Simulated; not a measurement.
# Lu2Pt4, HSE06: a self-consistent calculation at fixed positions

Program: an electronic-structure code (development build), plane waves with its own PAW datasets. The cell is a known structure type with other elements put in, then strained and with its atoms displaced. It was generated, and needn't be a real material.

## Input

Lengths are in Å, energies in eV and positions fractional. Keys for the starting density, mixing and convergence are left out.

```yaml
crystal:
  lattice:
    - [-0.083274, 3.831744, 3.868016]
    - [3.646546, 0.003834, 3.780908]
    - [3.586825, 3.684915, 0.063555]
  atoms:
    - { symbol: Lu, position: [0.028158, 0.997378, 0.997381] }
    - { symbol: Lu, position: [0.247499, 0.256654, 0.225453] }
    - { symbol: Pt, position: [0.608095, 0.648381, 0.619281] }
    - { symbol: Pt, position: [0.132457, 0.627209, 0.62819] }
    - { symbol: Pt, position: [0.676003, 0.6463, 0.085057] }
    - { symbol: Pt, position: [0.65804, 0.082111, 0.612998] }
kpoints:
  mp_grid: { grid: [2, 3, 3], shift: [0, 0, 0] }
magnetization:
  spin_polarized: false
scf:
  occupations: { method: fermi_dirac, width: 0.1285 }
hamiltonian:
  pseudopotentials: { kind: paw }
  xc: hse06
basis:
  ecutwfc: 420
```

## Result

The hybrid ran on the mesh above. Its free energy and density were then corrected to a 4×4×4 mesh, by adding the change that a PBE run showed between the two meshes.

- Free energy: -79570.2213 eV per cell, -13261.7036 eV per atom (its zero depends on the PAW datasets)
- Valence electrons: 122
- k-points at the start of the run: 10
- Spin: not polarised

Electrons near each atom are the smooth valence density's integral over a sphere (radii in Å: Lu 1.40, Pt 1.40). The spheres may overlap, only waves up to 11 Å⁻¹ are summed, and the values aren't ionic charges.

| Atom | Electrons |
|---|---|
| Lu 1 | 22.92 |
| Lu 2 | 22.90 |
| Pt 3 | 17.39 |
| Pt 4 | 17.40 |
| Pt 5 | 17.51 |
| Pt 6 | 17.49 |

Long-wave Fourier components of the smooth valence density, as its integral over the cell times exp(-iG·r), in electrons:

| h k l | d, Å | Re | Im |
|---|---|---|---|
| 1 0 0 | 4.433 | 4.91 | -1.18 |
| 0 1 0 | 4.301 | 5.04 | 5.48 |
| 1 1 1 | 4.301 | -3.36 | -0.82 |
| 0 0 1 | 4.208 | 4.94 | 1.77 |
| 1 1 0 | 3.790 | -6.48 | -1.31 |
| 1 0 1 | 3.752 | 1.98 | -6.17 |
| 0 1 1 | 3.656 | -7.53 | -2.26 |
| 2 1 1 | 2.721 | 29.9 | -8.13 |
| 1 -1 0 | 2.670 | 32.1 | 3.23 |
| 1 0 -1 | 2.638 | 32.2 | -1.78 |
| 1 2 1 | 2.625 | 31.5 | -6.96 |
| 0 1 -1 | 2.615 | 31.7 | -2.96 |
| 1 1 2 | 2.570 | 29.9 | 2.68 |
| 2 1 0 | 2.313 | 26.9 | 16.0 |

This state isn't known to be the ground state.
